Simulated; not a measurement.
# TiInAu2, a composed functional: a self-consistent calculation at fixed positions

Program: an electronic-structure code (development build), plane waves with its own PAW datasets. The cell is strained, with displaced atoms. It was generated, and needn't be a real material.

## Input

Lengths are in Å, energies in eV and positions fractional. Keys for the starting density, mixing and convergence are left out.

```yaml
crystal:
  lattice:
    - [-0.114828, 3.206489, 3.13188]
    - [3.140621, -0.060676, 3.077727]
    - [3.098547, 3.110262, -0.018601]
  atoms:
    - { symbol: Ti, position: [0.502386, 0.491596, 0.520319] }
    - { symbol: In, position: [0.996884, 0.995806, 0.994608] }
    - { symbol: Au, position: [0.24627, 0.261889, 0.242236] }
    - { symbol: Au, position: [0.759931, 0.750794, 0.747839] }
kpoints:
  mp_grid: { grid: [5, 5, 5], shift: [0.5, 0.5, 0.5] }
magnetization:
  spin_polarized: false
scf:
  occupations: { method: gaussian, width: 0.2112 }
  lower_state_search: "off"
hamiltonian:
  pseudopotentials: { kind: paw }
  xc:
    exchange: { pbe: { weight: 1.0, kappa: 0.471, mu: 0.1743 } }
    correlation: { pbe: { weight: 1.0, beta: 0.0891 } }
basis:
  ecutwfc: 420
```

## Result

- Free energy: -34127.7297 eV per cell, -8531.9324 eV per atom (its zero depends on the PAW datasets)
- Energy extrapolated to zero smearing: -34127.7107 eV per cell
- Valence electrons: 63
- k-points at the start of the run: 63
- Spin: not polarised

Electrons near each atom are the smooth valence density's integral over a sphere (radii in Å: Ti 1.40, In 1.40, Au 1.40). The spheres may overlap, only waves up to 11 Å⁻¹ are summed, and the values aren't ionic charges.

| Atom | Electrons |
|---|---|
| Ti 1 | 11.05 |
| In 2 | 11.86 |
| Au 3 | 18.17 |
| Au 4 | 18.17 |

Long-wave Fourier components of the smooth valence density, as its integral over the cell times exp(-iG·r), in electrons:

| h k l | d, Å | Re | Im |
|---|---|---|---|
| 1 0 0 | 3.749 | 1.61 | 0.28 |
| 0 1 0 | 3.664 | -0.51 | -0.18 |
| 0 0 1 | 3.603 | 0.95 | 1.38 |
| 1 1 1 | 3.574 | -0.27 | 1.46 |
| 1 0 1 | 3.186 | -9.08 | -0.97 |
| 0 1 1 | 3.174 | -9.04 | 0.11 |
| 1 1 0 | 3.113 | -8.85 | 2.09 |
| 1 -1 0 | 2.306 | 28.7 | -0.07 |
| 1 0 -1 | 2.248 | 27.8 | -0.32 |
| 2 1 1 | 2.238 | 27.6 | -0.82 |
| 0 1 -1 | 2.215 | 27.1 | -0.24 |
| 1 2 1 | 2.198 | 26.9 | -0.74 |
| 1 1 2 | 2.195 | 26.8 | -0.50 |
| 2 0 1 | 1.952 | -1.45 | 1.08 |

This state isn't known to be the ground state.
